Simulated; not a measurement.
# Co4Sb4Se4, PBE: a self-consistent calculation at fixed positions

Program: an electronic-structure code (development build), plane waves with its own PAW datasets. The cell is a known structure type with other elements put in, then strained and with its atoms displaced. It was generated, and needn't be a real material.

## Input

Lengths are in Å, energies in eV and positions fractional. Keys for the starting density, mixing and convergence are left out.

```yaml
crystal:
  lattice:
    - [6.188052, 0.000542, -0.002117]
    - [0.000542, 6.199829, -0.000711]
    - [-0.002117, -0.000711, 6.1848]
  atoms:
    - { symbol: Co, position: [0.012087, 0.949176, 0.953158] }
    - { symbol: Co, position: [0.526048, 0.985738, 0.467716] }
    - { symbol: Co, position: [0.456364, 0.512732, 0.059515] }
    - { symbol: Co, position: [0.015132, 0.479308, 0.453116] }
    - { symbol: Sb, position: [0.633896, 0.630506, 0.604819] }
    - { symbol: Sb, position: [0.901266, 0.392151, 0.161418] }
    - { symbol: Sb, position: [0.115402, 0.889669, 0.397344] }
    - { symbol: Sb, position: [0.396286, 0.131304, 0.878677] }
    - { symbol: Se, position: [0.384961, 0.386826, 0.382582] }
    - { symbol: Se, position: [0.159673, 0.620106, 0.885223] }
    - { symbol: Se, position: [0.903248, 0.102049, 0.613337] }
    - { symbol: Se, position: [0.635019, 0.843019, 0.139111] }
kpoints:
  mp_grid: { grid: [3, 3, 3], shift: [0.5, 0.0, 0.5] }
magnetization:
  spin_polarized: false
scf:
  occupations: { method: fermi_dirac }
  lower_state_search: "off"
hamiltonian:
  pseudopotentials: { kind: paw }
  xc: pbe
basis:
  ecutwfc: 420
```

## Result

- Free energy: -68317.3319 eV per cell, -5693.1110 eV per atom (its zero depends on the PAW datasets)
- Energy extrapolated to zero smearing: -68317.2262 eV per cell
- Valence electrons: 192
- k-points at the start of the run: 14
- Spin: not polarised

Electrons near each atom are the smooth valence density's integral over a sphere (radii in Å: Co 1.39, Sb 1.40, Se 1.40). The spheres may overlap, only waves up to 11 Å⁻¹ are summed, and the values aren't ionic charges.

| Atom | Electrons |
|---|---|
| Co 1 | 16.66 |
| Co 2 | 16.78 |
| Co 3 | 17.04 |
| Co 4 | 17.30 |
| Sb 5 | 13.13 |
| Sb 6 | 13.45 |
| Sb 7 | 13.25 |
| Sb 8 | 12.98 |
| Se 9 | 15.27 |
| Se 10 | 15.21 |
| Se 11 | 15.28 |
| Se 12 | 15.10 |

Long-wave Fourier components of the smooth valence density, as its integral over the cell times exp(-iG·r), in electrons:

| h k l | d, Å | Re | Im |
|---|---|---|---|
| 0 1 0 | 6.200 | -2.78 | 9.58 |
| 1 0 0 | 6.188 | 1.21 | -6.32 |
| 0 0 1 | 6.185 | -6.60 | -12.7 |
| 1 1 0 | 4.380 | -0.26 | 9.83 |
| 1 -1 0 | 4.379 | 7.28 | 12.7 |
| 0 1 -1 | 4.379 | -3.38 | -5.33 |
| 0 1 1 | 4.378 | -4.10 | 25.0 |
| 1 0 -1 | 4.376 | -6.20 | -18.3 |
| 1 0 1 | 4.373 | 1.14 | -0.04 |
| 1 1 -1 | 3.576 | 23.7 | -3.13 |
| 1 -1 -1 | 3.575 | 10.1 | -7.80 |
| 1 -1 1 | 3.574 | 22.1 | -1.84 |
| 1 1 1 | 3.573 | 15.4 | 20.6 |
| 0 2 0 | 3.100 | 51.5 | 10.5 |

This state isn't known to be the ground state.
